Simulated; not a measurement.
# Re4, PBE0: a self-consistent calculation at fixed positions

Program: an electronic-structure code (development build), plane waves with its own PAW datasets. The cell is a known structure type with other elements put in, at an estimated volume. It was generated, and needn't be a real material.

## Input

Lengths are in Å, energies in eV and positions fractional. Keys for the starting density, mixing and convergence are left out.

```yaml
crystal:
  lattice:
    - [2.787315, 0.0, 0.0]
    - [-1.393658, 2.413887, 0.0]
    - [0.0, 0.0, 8.982707]
  atoms:
    - { symbol: Re, position: [0.0, 0.0, 0.0] }
    - { symbol: Re, position: [0.0, 0.0, 0.5] }
    - { symbol: Re, position: [0.33333, 0.66667, 0.75] }
    - { symbol: Re, position: [0.66666, 0.33333, 0.25] }
kpoints:
  mp_grid: { grid: [5, 5, 1], shift: [0, 0, 0] }
magnetization:
  spin_polarized: false
scf:
  occupations: { method: fermi_dirac }
hamiltonian:
  pseudopotentials: { kind: paw }
  xc: pbe0
basis:
  ecutwfc: 420
```

## Result

The hybrid ran on the mesh above. Its free energy and density were then corrected to a 7×7×2 mesh, by adding the change that a PBE run showed between the two meshes.

- Free energy: -43465.9156 eV per cell, -10866.4789 eV per atom (its zero depends on the PAW datasets)
- Valence electrons: 60
- k-points at the start of the run: 5
- Spin: not polarised

Electrons near each atom are the smooth valence density's integral over a sphere (radii in Å: Re 1.40). The spheres may overlap, only waves up to 11 Å⁻¹ are summed, and the values aren't ionic charges.

| Atom | Electrons |
|---|---|
| Re 1 | 13.87 |
| Re 2 | 13.87 |
| Re 3 | 13.85 |
| Re 4 | 13.85 |

Long-wave Fourier components of the smooth valence density, as its integral over the cell times exp(-iG·r), in electrons:

| h k l | d, Å | Re | Im |
|---|---|---|---|
| 0 1 0 | 2.414 | 6.19 | 0.00 |
| 1 0 0 | 2.414 | 6.19 | 0.00 |
| 1 -1 0 | 2.414 | 6.19 | 0.00 |
| 0 1 1 | 2.331 | -10.1 | 0.00 |
| 0 1 -1 | 2.331 | 10.1 | 0.00 |
| 1 0 1 | 2.331 | 10.1 | 0.00 |
| 1 0 -1 | 2.331 | -10.1 | 0.00 |
| 1 -1 1 | 2.331 | -10.1 | 0.00 |
| 1 -1 -1 | 2.331 | 10.1 | 0.00 |
| 0 0 4 | 2.246 | 22.0 | 0.00 |
| 0 1 2 | 2.126 | 15.0 | 0.00 |
| 0 1 -2 | 2.126 | 15.0 | 0.00 |
| 1 0 2 | 2.126 | 15.0 | 0.00 |
| 1 0 -2 | 2.126 | 15.0 | 0.00 |

This state isn't known to be the ground state.
